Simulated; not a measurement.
# Sn2ZnNa6, PBE: a self-consistent calculation at fixed positions

Program: an electronic-structure code (development build), plane waves with its own PAW datasets. The cell is strained, with displaced atoms. It was generated, and needn't be a real material.

## Input

Lengths are in Å, energies in eV and positions fractional. Keys for the starting density, mixing and convergence are left out.

```yaml
crystal:
  lattice:
    - [-0.004025, 5.519823, 0.001425]
    - [5.105088, -2.763617, -0.007081]
    - [1.336231, -0.003363, -9.325982]
  atoms:
    - { symbol: Sn, position: [0.149547, 0.287222, 0.7558] }
    - { symbol: Sn, position: [0.836843, 0.68238, 0.248341] }
    - { symbol: Zn, position: [0.993781, 0.967366, 0.001169] }
    - { symbol: Na, position: [0.477536, 0.934518, 0.730723] }
    - { symbol: Na, position: [0.544697, 0.048476, 0.268474] }
    - { symbol: Na, position: [0.279581, 0.589499, 0.087507] }
    - { symbol: Na, position: [0.734721, 0.433494, 0.934103] }
    - { symbol: Na, position: [0.214856, 0.361421, 0.413191] }
    - { symbol: Na, position: [0.810796, 0.6403, 0.61065] }
kpoints:
  mp_grid: { grid: [4, 4, 2], shift: [0.5, 0.5, 0.5] }
magnetization:
  spin_polarized: false
scf:
  occupations: { method: fermi_dirac }
  lower_state_search: "off"
hamiltonian:
  pseudopotentials: { kind: paw }
  xc: pbe
basis:
  ecutwfc: 420
```

## Result

- Free energy: -24287.3670 eV per cell, -2698.5963 eV per atom (its zero depends on the PAW datasets)
- Energy extrapolated to zero smearing: -24287.3534 eV per cell
- Valence electrons: 94
- k-points at the start of the run: 16
- Spin: not polarised

Electrons near each atom are the smooth valence density's integral over a sphere (radii in Å: Sn 1.40, Zn 1.40, Na 1.40). The spheres may overlap, only waves up to 11 Å⁻¹ are summed, and the values aren't ionic charges.

| Atom | Electrons |
|---|---|
| Sn 1 | 12.24 |
| Sn 2 | 12.28 |
| Zn 3 | 11.16 |
| Na 4 | 8.24 |
| Na 5 | 8.25 |
| Na 6 | 8.28 |
| Na 7 | 8.28 |
| Na 8 | 8.23 |
| Na 9 | 8.23 |

Long-wave Fourier components of the smooth valence density, as its integral over the cell times exp(-iG·r), in electrons:

| h k l | d, Å | Re | Im |
|---|---|---|---|
| 0 0 1 | 9.324 | 11.3 | -0.08 |
| 0 1 0 | 5.051 | -6.37 | 3.22 |
| 1 -1 0 | 4.847 | 11.7 | -1.33 |
| 1 0 0 | 4.841 | 10.1 | 1.73 |
| 0 1 1 | 4.734 | 16.3 | 4.47 |
| 0 0 2 | 4.662 | -13.3 | -1.57 |
| 1 -1 -1 | 4.427 | 5.94 | -3.82 |
| 1 0 1 | 4.421 | 12.3 | 3.38 |
| 0 1 -1 | 4.197 | -7.24 | 1.17 |
| 1 -1 1 | 4.184 | -4.32 | -0.77 |
| 1 0 -1 | 4.182 | 1.03 | -0.30 |
| 0 1 2 | 3.700 | 9.98 | 0.76 |
| 1 -1 -2 | 3.482 | 11.7 | -3.93 |
| 1 0 2 | 3.479 | 13.6 | -1.72 |

This state isn't known to be the ground state.
